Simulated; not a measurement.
# Lu2NBi2IO4, PBE: a self-consistent calculation at fixed positions

Program: an electronic-structure code (development build), plane waves with its own PAW datasets. The cell is a stack of two films. It was generated, and needn't be a real material.

## Input

Lengths are in Å, energies in eV and positions fractional. Keys for the starting density, mixing and convergence are left out.

```yaml
crystal:
  lattice:
    - [3.730985, -0.021568, -0.026204]
    - [0.021568, -3.674887, 0.015865]
    - [-0.101226, -0.061285, 14.24985]
  atoms:
    - { symbol: Lu, position: [0.58025, 0.325275, 0.068073] }
    - { symbol: "N", position: [0.078452, 0.906147, 0.073547] }
    - { symbol: Bi, position: [0.704792, 0.937763, 0.457469] }
    - { symbol: Bi, position: [0.718727, 0.87992, 0.872925] }
    - { symbol: I, position: [0.22216, 0.441797, 0.282335] }
    - { symbol: O, position: [0.213862, 0.940843, 0.565523] }
    - { symbol: O, position: [0.725505, 0.413759, 0.553148] }
    - { symbol: O, position: [0.234626, 0.89458, 0.786409] }
    - { symbol: O, position: [0.701281, 0.478187, 0.776486] }
    - { symbol: Lu, position: [0.205101, 0.402729, 0.679501] }
kpoints:
  mp_grid: { grid: [5, 5, 2], shift: [0.5, 0.5, 0.0] }
magnetization:
  spin_polarized: false
scf:
  occupations: { method: fermi_dirac }
  lower_state_search: "off"
hamiltonian:
  pseudopotentials: { kind: paw }
  xc: pbe
basis:
  ecutwfc: 420
```

## Result

- Free energy: -64426.6152 eV per cell, -6442.6615 eV per atom (its zero depends on the PAW datasets)
- Energy extrapolated to zero smearing: -64426.5607 eV per cell
- Valence electrons: 126
- k-points at the start of the run: 26
- Spin: not polarised

Electrons near each atom are the smooth valence density's integral over a sphere (radii in Å: Lu 1.40, N 1.02, Bi 1.40, I 1.40, O 0.95). The spheres may overlap, only waves up to 11 Å⁻¹ are summed, and the values aren't ionic charges.

| Atom | Electrons |
|---|---|
| Lu 1 | 22.69 |
| N 2 | 4.54 |
| Bi 3 | 12.61 |
| Bi 4 | 12.89 |
| I 5 | 15.07 |
| O 6 | 5.57 |
| O 7 | 5.58 |
| O 8 | 5.68 |
| O 9 | 5.72 |
| Lu 10 | 22.78 |

Long-wave Fourier components of the smooth valence density, as its integral over the cell times exp(-iG·r), in electrons:

| h k l | d, Å | Re | Im |
|---|---|---|---|
| 0 0 1 | 14.248 | 0.24 | 16.0 |
| 0 0 2 | 7.124 | -1.97 | -16.6 |
| 0 0 3 | 4.750 | 8.20 | -17.9 |
| 1 0 0 | 3.731 | -10.9 | -4.61 |
| 0 1 0 | 3.675 | -17.0 | -18.1 |
| 1 0 -1 | 3.622 | -18.1 | 7.34 |
| 1 0 1 | 3.596 | -9.22 | 20.5 |
| 0 1 1 | 3.566 | -5.52 | -4.72 |
| 0 0 4 | 3.562 | 3.59 | -21.8 |
| 0 1 -1 | 3.551 | 6.35 | -6.01 |
| 1 0 -2 | 3.324 | 2.49 | 30.5 |
| 1 0 2 | 3.286 | -30.8 | 35.4 |
| 0 1 2 | 3.277 | -2.93 | 21.6 |
| 0 1 -2 | 3.254 | 48.2 | -20.0 |

This state isn't known to be the ground state.
